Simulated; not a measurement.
# Na6Al2P4, PBE: a self-consistent calculation at fixed positions

Program: an electronic-structure code (development build), plane waves with its own PAW datasets. The cell is a slab in vacuum. It was generated, and needn't be a real material.

## Input

Lengths are in Å, energies in eV and positions fractional. Keys for the starting density, mixing and convergence are left out.

```yaml
crystal:
  lattice:
    - [6.694187, 0.0, 0.0]
    - [3.137372, 7.198138, 0.0]
    - [0.0, 0.0, 21.0823817]
  atoms:
    - { symbol: Na, position: [0.538787, 0.903562, 0.44398981] }
    - { symbol: Na, position: [0.630126, 0.719803, 0.5629604] }
    - { symbol: Al, position: [0.039453, 0.905056, 0.4414079] }
    - { symbol: Al, position: [0.118902, 0.71372, 0.56433831] }
    - { symbol: P, position: [0.116295, 0.161921, 0.40318025] }
    - { symbol: P, position: [0.033014, 0.479194, 0.59681975] }
    - { symbol: P, position: [0.360223, 0.629398, 0.47338539] }
    - { symbol: P, position: [0.78121, 0.98078, 0.52679295] }
    - { symbol: Na, position: [0.035202, 0.504904, 0.44828633] }
    - { symbol: Na, position: [0.099677, 0.134557, 0.55451536] }
    - { symbol: Na, position: [0.665326, 0.318894, 0.42341002] }
    - { symbol: Na, position: [0.515075, 0.306035, 0.57699773] }
kpoints:
  mp_grid: { grid: [3, 3, 1], shift: [0.5, 0.0, 0.0] }
magnetization:
  spin_polarized: false
scf:
  occupations: { method: fermi_dirac }
  lower_state_search: "off"
hamiltonian:
  pseudopotentials: { kind: paw }
  xc: pbe
efield:
  axis: 3
  dipole_correction: true
  amplitude: 0.285
basis:
  ecutwfc: 420
```

## Result

- Free energy: -13017.9616 eV per cell, -1084.8301 eV per atom (its zero depends on the PAW datasets)
- Energy extrapolated to zero smearing: -13017.9061 eV per cell
- Valence electrons: 80
- k-points at the start of the run: 5
- Spin: not polarised

Electrons near each atom are the smooth valence density's integral over a sphere (radii in Å: Na 1.40, Al 1.40, P 1.39). The spheres may overlap, only waves up to 11 Å⁻¹ are summed, and the values aren't ionic charges.

| Atom | Electrons |
|---|---|
| Na 1 | 8.35 |
| Na 2 | 8.36 |
| Al 3 | 2.11 |
| Al 4 | 2.19 |
| P 5 | 4.31 |
| P 6 | 4.40 |
| P 7 | 4.50 |
| P 8 | 4.53 |
| Na 9 | 8.33 |
| Na 10 | 8.29 |
| Na 11 | 8.28 |
| Na 12 | 8.25 |

Long-wave Fourier components of the smooth valence density, as the integral over the cell of the density times exp(-iG·r), in electrons:

| h k l | d, Å | Re | Im |
|---|---|---|---|
| 0 0 1 | 21.082 | -72.3 | 0.51 |
| 0 0 2 | 10.541 | 51.9 | -0.83 |
| 0 1 0 | 7.198 | -3.29 | -5.74 |
| 0 0 3 | 7.027 | -25.5 | 0.78 |
| 0 1 1 | 6.812 | 1.43 | 2.34 |
| 0 1 -1 | 6.812 | 3.55 | 5.89 |
| 1 0 0 | 6.137 | -2.09 | 4.33 |
| 1 1 0 | 6.002 | -5.61 | -4.49 |
| 0 1 2 | 5.944 | 0.73 | 1.86 |
| 0 1 -2 | 5.944 | -1.60 | -1.75 |
| 1 0 1 | 5.892 | 2.57 | -4.67 |
| 1 0 -1 | 5.892 | 2.09 | -3.60 |
| 1 1 1 | 5.772 | 3.29 | 2.45 |
| 1 1 -1 | 5.772 | 6.91 | 5.43 |

This state isn't known to be the ground state.
